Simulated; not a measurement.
# AgCrSe2, r2SCAN: a self-consistent calculation at fixed positions

Program: an electronic-structure code (development build), plane waves with its own PAW datasets. The cell matches entry 1534300 of the Crystallography Open Database, at 0.995 times its volume per atom.

## Input

Lengths are in Å, energies in eV and positions fractional. Keys for the starting density, mixing and convergence are left out.

```yaml
crystal:
  lattice:
    - [1.837845, 3.183235, 0.0]
    - [-1.837845, 3.183235, 0.0]
    - [0.0, -2.122157, 7.064541]
  atoms:
    - { symbol: Ag, position: [0.148, 0.148, 0.444] }
    - { symbol: Cr, position: [0.0, 0.0, 0.0] }
    - { symbol: Se, position: [0.264, 0.264, 0.792] }
    - { symbol: Se, position: [0.725, 0.725, 0.175] }
kpoints:
  mp_grid: { grid: [6, 6, 3], shift: [0.5, 0.5, 0.0] }
magnetization:
  spin_polarized: false
scf:
  occupations: { method: methfessel_paxton, width: 0.0106 }
  lower_state_search: "off"
hamiltonian:
  pseudopotentials: { kind: paw }
  xc: r2scan
basis:
  ecutwfc: 500
```

## Result

- Free energy: -21942.8740 eV per cell, -5485.7185 eV per atom (its zero depends on the PAW datasets)
- Energy extrapolated to zero smearing: -21942.8739 eV per cell
- Valence electrons: 65
- k-points at the start of the run: 33
- Spin: not polarised

Electrons near each atom are the smooth valence density's integral over a sphere (radii in Å: Ag 1.40, Cr 1.40, Se 1.40). The spheres may overlap, only waves up to 11 Å⁻¹ are summed, and the values aren't ionic charges.

| Atom | Electrons |
|---|---|
| Ag 1 | 17.98 |
| Cr 2 | 13.37 |
| Se 3 | 15.11 |
| Se 4 | 15.22 |

Long-wave Fourier components of the smooth valence density, as its integral over the cell times exp(-iG·r), in electrons:

| h k l | d, Å | Re | Im |
|---|---|---|---|
| 0 0 1 | 7.064 | 6.98 | -4.88 |
| 0 0 2 | 3.532 | 3.56 | 5.39 |
| 0 1 0 | 3.148 | 14.7 | -10.5 |
| 1 0 0 | 3.148 | 14.7 | -10.5 |
| 1 1 -1 | 3.148 | 14.7 | 10.5 |
| 0 1 -1 | 3.049 | -15.5 | 13.7 |
| 1 0 -1 | 3.049 | -15.5 | 13.7 |
| 1 1 0 | 3.049 | -15.5 | -13.7 |
| 0 1 1 | 2.729 | 16.7 | 8.91 |
| 1 0 1 | 2.729 | 16.7 | 8.91 |
| 1 1 -2 | 2.729 | 16.7 | -8.91 |
| 0 1 -2 | 2.545 | -3.37 | -9.14 |
| 1 0 -2 | 2.545 | -3.37 | -9.14 |
| 1 1 1 | 2.545 | -3.38 | 9.13 |

This state isn't known to be the ground state.
